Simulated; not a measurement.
# Rh3LaGa2, PBE: a self-consistent calculation at fixed positions

Program: an electronic-structure code (development build), plane waves with its own PAW datasets. The cell is a known structure type with other elements put in, then strained and with its atoms displaced. It was generated, and needn't be a real material.

## Input

Lengths are in Å, energies in eV and positions fractional. Keys for the starting density, mixing and convergence are left out.

```yaml
crystal:
  lattice:
    - [5.693588, 5.4e-05, 0.006449]
    - [-2.846747, 4.931669, -0.001533]
    - [0.004508, 0.001365, 3.981976]
  atoms:
    - { symbol: Rh, position: [0.492823, 0.003512, 0.504133] }
    - { symbol: Rh, position: [0.480343, 0.482367, 0.471538] }
    - { symbol: Rh, position: [0.031335, 0.513949, 0.536799] }
    - { symbol: La, position: [0.986973, 0.00465, 0.941938] }
    - { symbol: Ga, position: [0.323662, 0.629125, 0.992289] }
    - { symbol: Ga, position: [0.753408, 0.352623, 0.986639] }
kpoints:
  mp_grid: { grid: [4, 4, 5], shift: [0.0, 0.0, 0.0] }
magnetization:
  spin_polarized: false
scf:
  occupations: { method: gaussian, width: 0.2802 }
  lower_state_search: "off"
hamiltonian:
  pseudopotentials: { kind: paw }
  xc: pbe
basis:
  ecutwfc: 420
```

## Result

- Free energy: -33028.3129 eV per cell, -5504.7188 eV per atom (its zero depends on the PAW datasets)
- Energy extrapolated to zero smearing: -33028.2386 eV per cell
- Valence electrons: 88
- k-points at the start of the run: 42
- Spin: not polarised

Electrons near each atom are the smooth valence density's integral over a sphere (radii in Å: Rh 1.40, La 1.40, Ga 1.40). The spheres may overlap, only waves up to 11 Å⁻¹ are summed, and the values aren't ionic charges.

| Atom | Electrons |
|---|---|
| Rh 1 | 16.17 |
| Rh 2 | 16.26 |
| Rh 3 | 16.53 |
| La 4 | 8.18 |
| Ga 5 | 12.47 |
| Ga 6 | 12.39 |

Long-wave Fourier components of the smooth valence density, as its integral over the cell times exp(-iG·r), in electrons:

| h k l | d, Å | Re | Im |
|---|---|---|---|
| 0 1 0 | 4.932 | -21.2 | -1.69 |
| 1 0 0 | 4.931 | -11.9 | -3.40 |
| 1 -1 0 | 4.931 | -19.8 | 5.57 |
| 0 0 1 | 3.982 | -12.2 | 4.54 |
| 1 0 1 | 3.102 | 11.0 | 10.7 |
| 1 -1 1 | 3.100 | 3.70 | -0.96 |
| 0 1 1 | 3.099 | 2.36 | 0.15 |
| 0 1 -1 | 3.097 | 2.54 | -0.72 |
| 1 -1 -1 | 3.095 | 4.41 | 7.26 |
| 1 0 -1 | 3.095 | 11.4 | -0.33 |
| 1 1 0 | 2.847 | 8.73 | 2.33 |
| 1 -2 0 | 2.847 | 9.76 | -5.82 |
| 2 -1 0 | 2.847 | 7.42 | -4.79 |
| 0 2 0 | 2.466 | 26.0 | -0.47 |

This state isn't known to be the ground state.
